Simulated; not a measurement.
# S4Pd4, a composed functional: a self-consistent calculation at fixed positions

Program: an electronic-structure code (development build), plane waves with its own PAW datasets. The cell is a known structure type with other elements put in, then strained and with its atoms displaced. It was generated, and needn't be a real material.

## Input

Lengths are in Å, energies in eV and positions fractional. Keys for the starting density, mixing and convergence are left out.

```yaml
crystal:
  lattice:
    - [-0.003595, 3.338965, -0.006002]
    - [5.660767, -1.675426, 0.061554]
    - [1.700707, 0.011487, -7.53372]
  atoms:
    - { symbol: S, position: [0.304676, 0.633958, 0.32494] }
    - { symbol: S, position: [0.691907, 0.340742, 0.680023] }
    - { symbol: S, position: [0.397515, 0.765473, 0.735018] }
    - { symbol: S, position: [0.618107, 0.2093, 0.298842] }
    - { symbol: Pd, position: [0.358275, 0.673295, 0.029778] }
    - { symbol: Pd, position: [0.66758, 0.333083, 0.944482] }
    - { symbol: Pd, position: [0.998408, 0.105625, 0.695429] }
    - { symbol: Pd, position: [0.954376, 0.942278, 0.28947] }
kpoints:
  mp_grid: { grid: [6, 3, 3], shift: [0.0, 0.0, 0.5] }
magnetization:
  spin_polarized: false
scf:
  occupations: { method: fermi_dirac }
  lower_state_search: "off"
hamiltonian:
  pseudopotentials: { kind: paw }
  xc: { exchange: r2scan, correlation: pbe }
basis:
  ecutwfc: 500
```

## Result

- Free energy: -31563.5699 eV per cell, -3945.4462 eV per atom (its zero depends on the PAW datasets)
- Energy extrapolated to zero smearing: -31563.4911 eV per cell
- Valence electrons: 96
- k-points at the start of the run: 28
- Spin: not polarised

Electrons near each atom are the smooth valence density's integral over a sphere (radii in Å: S 1.32, Pd 1.40). The spheres may overlap, only waves up to 11 Å⁻¹ are summed, and the values aren't ionic charges.

| Atom | Electrons |
|---|---|
| S 1 | 5.44 |
| S 2 | 6.32 |
| S 3 | 5.42 |
| S 4 | 5.44 |
| Pd 5 | 17.43 |
| Pd 6 | 17.46 |
| Pd 7 | 17.81 |
| Pd 8 | 17.54 |

Long-wave Fourier components of the smooth valence density, as its integral over the cell times exp(-iG·r), in electrons:

| h k l | d, Å | Re | Im |
|---|---|---|---|
| 0 0 1 | 7.551 | 15.6 | 2.38 |
| 0 1 0 | 5.533 | 7.80 | -4.00 |
| 0 1 1 | 4.991 | -0.75 | -0.34 |
| 0 1 -1 | 4.074 | -35.6 | 6.91 |
| 0 0 2 | 3.775 | -9.95 | 3.21 |
| 0 1 2 | 3.477 | -24.9 | 1.32 |
| 1 -1 0 | 3.199 | 3.27 | 8.20 |
| 1 0 0 | 3.194 | 3.80 | 4.90 |
| 1 0 1 | 3.012 | -20.9 | -1.36 |
| 1 -1 -1 | 3.008 | -12.3 | 2.79 |
| 1 -1 1 | 2.887 | -15.1 | -4.75 |
| 1 0 -1 | 2.876 | -14.0 | 0.22 |
| 0 1 -2 | 2.852 | -26.5 | 5.71 |
| 0 2 1 | 2.794 | -6.08 | -4.98 |

This state isn't known to be the ground state.
